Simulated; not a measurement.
# Fe4O4Cl4, r2SCAN: a self-consistent calculation at fixed positions

Program: an electronic-structure code (development build), plane waves with its own PAW datasets. The cell matches entry 9009191 of the Crystallography Open Database, at 0.966 times its volume per atom.

## Input

Lengths are in Å, energies in eV and positions fractional. Keys for the starting density, mixing and convergence are left out.

```yaml
crystal:
  lattice:
    - [3.70676252, 0.0, 0.0]
    - [0.0, 6.52390203, 0.0]
    - [0.0, 0.0, 7.56179553]
  atoms:
    - { symbol: Fe, position: [0.0, 0.25, 0.097], spin: 4.0 }
    - { symbol: Fe, position: [0.0, 0.75, 0.097], spin: -4.0 }
    - { symbol: Fe, position: [0.5, 0.0, 0.903], spin: 4.0 }
    - { symbol: Fe, position: [0.5, 0.5, 0.903], spin: -4.0 }
    - { symbol: O, position: [0.0, 0.0, 0.917], spin: 0.0 }
    - { symbol: O, position: [0.0, 0.5, 0.917], spin: 0.0 }
    - { symbol: O, position: [0.5, 0.25, 0.083], spin: 0.0 }
    - { symbol: O, position: [0.5, 0.75, 0.083], spin: 0.0 }
    - { symbol: Cl, position: [0.0, 0.0, 0.305], spin: 0.0 }
    - { symbol: Cl, position: [0.0, 0.5, 0.305], spin: 0.0 }
    - { symbol: Cl, position: [0.5, 0.25, 0.695], spin: 0.0 }
    - { symbol: Cl, position: [0.5, 0.75, 0.695], spin: 0.0 }
kpoints:
  mp_grid: { grid: [5, 3, 3], shift: [0.5, 0.0, 0.5] }
magnetization:
  spin_polarized: true
scf:
  occupations: { method: fermi_dirac, width: 0.0186 }
hamiltonian:
  pseudopotentials: { kind: paw }
  xc: r2scan
basis:
  ecutwfc: 500
```

## Result

- Free energy: -24555.8864 eV per cell, -2046.3239 eV per atom (its zero depends on the PAW datasets)
- Energy extrapolated to zero smearing: -24555.8857 eV per cell
- Valence electrons: 116
- k-points at the start of the run: 15
- Spin: collinear
- Total spin moment of the cell: about 0.0 μB

Electrons near each atom are the smooth valence density's integral over a sphere (radii in Å: Fe 1.40, O 0.95, Cl 1.28). The spheres may overlap, only waves up to 11 Å⁻¹ are summed, and the values aren't ionic charges. The spin moments are the program's own, from other spheres that don't overlap.

| Atom | Electrons | Spin moment, μB |
|---|---|---|
| Fe 1 | 16.21 | 3.59 |
| Fe 2 | 16.21 | -3.59 |
| Fe 3 | 16.21 | 3.59 |
| Fe 4 | 16.21 | -3.59 |
| O 5 | 5.82 | 0.24 |
| O 6 | 5.82 | -0.24 |
| O 7 | 5.82 | 0.24 |
| O 8 | 5.82 | -0.24 |
| Cl 9 | 6.33 | -0.01 |
| Cl 10 | 6.33 | 0.01 |
| Cl 11 | 6.33 | -0.01 |
| Cl 12 | 6.33 | 0.01 |

Long-wave Fourier components of the smooth valence density, as its integral over the cell times exp(-iG·r), in electrons:

| h k l | d, Å | Re | Im |
|---|---|---|---|
| 0 0 1 | 7.562 | 60.1 | 0.00 |
| 0 0 2 | 3.781 | 13.1 | 0.00 |
| 1 0 1 | 3.328 | 0.00 | -32.5 |
| 1 0 -1 | 3.328 | 0.00 | 32.5 |
| 0 2 1 | 2.995 | 0.00 | 21.2 |
| 0 2 -1 | 2.995 | 0.00 | -21.3 |
| 1 0 2 | 2.647 | 0.00 | -17.9 |
| 1 0 -2 | 2.647 | 0.00 | 17.9 |
| 0 0 3 | 2.521 | -1.38 | 0.00 |
| 0 2 2 | 2.470 | 0.00 | 56.9 |
| 0 2 -2 | 2.470 | 0.00 | -56.9 |
| 1 2 0 | 2.449 | -14.2 | 0.00 |
| 1 -2 0 | 2.449 | -14.2 | 0.00 |
| 1 2 1 | 2.330 | -21.3 | 0.00 |

This state isn't known to be the ground state.
